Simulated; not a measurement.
# Ga4O4H4Cl4, r2SCAN: a self-consistent calculation at fixed positions

Program: an electronic-structure code (development build), plane waves with its own PAW datasets. The cell is a known structure type with other elements put in, at an estimated volume. It was generated, and needn't be a real material.

## Input

Lengths are in Å, energies in eV and positions fractional. Keys for the starting density, mixing and convergence are left out.

```yaml
crystal:
  lattice:
    - [9.033545, 0.0, 0.0]
    - [0.0, 3.74458, 0.0]
    - [0.0, 0.0, 6.623314]
  atoms:
    - { symbol: Ga, position: [0.0877, 0.25, 0.79736] }
    - { symbol: Ga, position: [0.4123, 0.25, 0.29736] }
    - { symbol: Ga, position: [0.5877, 0.75, 0.70264] }
    - { symbol: Ga, position: [0.9123, 0.75, 0.20264] }
    - { symbol: O, position: [0.0422, 0.25, 0.1223] }
    - { symbol: O, position: [0.4578, 0.25, 0.6223] }
    - { symbol: O, position: [0.5422, 0.75, 0.3777] }
    - { symbol: O, position: [0.9578, 0.75, 0.8777] }
    - { symbol: H, position: [0.11, 0.25, 0.223] }
    - { symbol: H, position: [0.39, 0.25, 0.723] }
    - { symbol: H, position: [0.61, 0.75, 0.277] }
    - { symbol: H, position: [0.89, 0.75, 0.777] }
    - { symbol: Cl, position: [0.8202, 0.25, 0.5564] }
    - { symbol: Cl, position: [0.6798, 0.25, 0.0564] }
    - { symbol: Cl, position: [0.3202, 0.75, 0.9436] }
    - { symbol: Cl, position: [0.1798, 0.75, 0.4436] }
kpoints:
  mp_grid: { grid: [2, 5, 3], shift: [0.5, 0.5, 0.5] }
magnetization:
  spin_polarized: false
scf:
  occupations: { method: gaussian, width: 0.0328 }
  lower_state_search: "off"
hamiltonian:
  pseudopotentials: { kind: paw }
  xc: r2scan
basis:
  ecutwfc: 500
```

## Result

- Free energy: -21836.0834 eV per cell, -1364.7552 eV per atom (its zero depends on the PAW datasets)
- Energy extrapolated to zero smearing: -21836.0809 eV per cell
- Valence electrons: 108
- k-points at the start of the run: 6
- Spin: not polarised

Electrons near each atom are the smooth valence density's integral over a sphere (radii in Å: Ga 1.40, O 0.95, H 0.66, Cl 1.28). The spheres may overlap, only waves up to 11 Å⁻¹ are summed, and the values aren't ionic charges.

| Atom | Electrons |
|---|---|
| Ga 1 | 11.57 |
| Ga 2 | 11.57 |
| Ga 3 | 11.57 |
| Ga 4 | 11.57 |
| O 5 | 5.87 |
| O 6 | 5.87 |
| O 7 | 5.87 |
| O 8 | 5.87 |
| H 9 | 1.24 |
| H 10 | 1.24 |
| H 11 | 1.24 |
| H 12 | 1.24 |
| Cl 13 | 6.16 |
| Cl 14 | 6.16 |
| Cl 15 | 6.16 |
| Cl 16 | 6.16 |

Long-wave Fourier components of the smooth valence density, as its integral over the cell times exp(-iG·r), in electrons:

| h k l | d, Å | Re | Im |
|---|---|---|---|
| 1 0 1 | 5.341 | 17.8 | 0.00 |
| 1 0 -1 | 5.341 | 17.8 | 0.00 |
| 2 0 0 | 4.517 | 24.8 | 0.00 |
| 2 0 1 | 3.732 | 19.7 | 0.00 |
| 2 0 -1 | 3.732 | -19.7 | 0.00 |
| 1 1 0 | 3.459 | -11.6 | 0.00 |
| 1 -1 0 | 3.459 | 11.6 | 0.00 |
| 0 0 2 | 3.312 | -20.6 | 0.00 |
| 1 0 2 | 3.109 | 14.0 | 0.00 |
| 1 0 -2 | 3.109 | -14.0 | 0.00 |
| 1 1 1 | 3.066 | 17.8 | 0.00 |
| 1 1 -1 | 3.066 | -17.8 | 0.00 |
| 1 -1 1 | 3.066 | -17.8 | 0.00 |
| 1 -1 -1 | 3.066 | 17.8 | 0.00 |

This state isn't known to be the ground state.
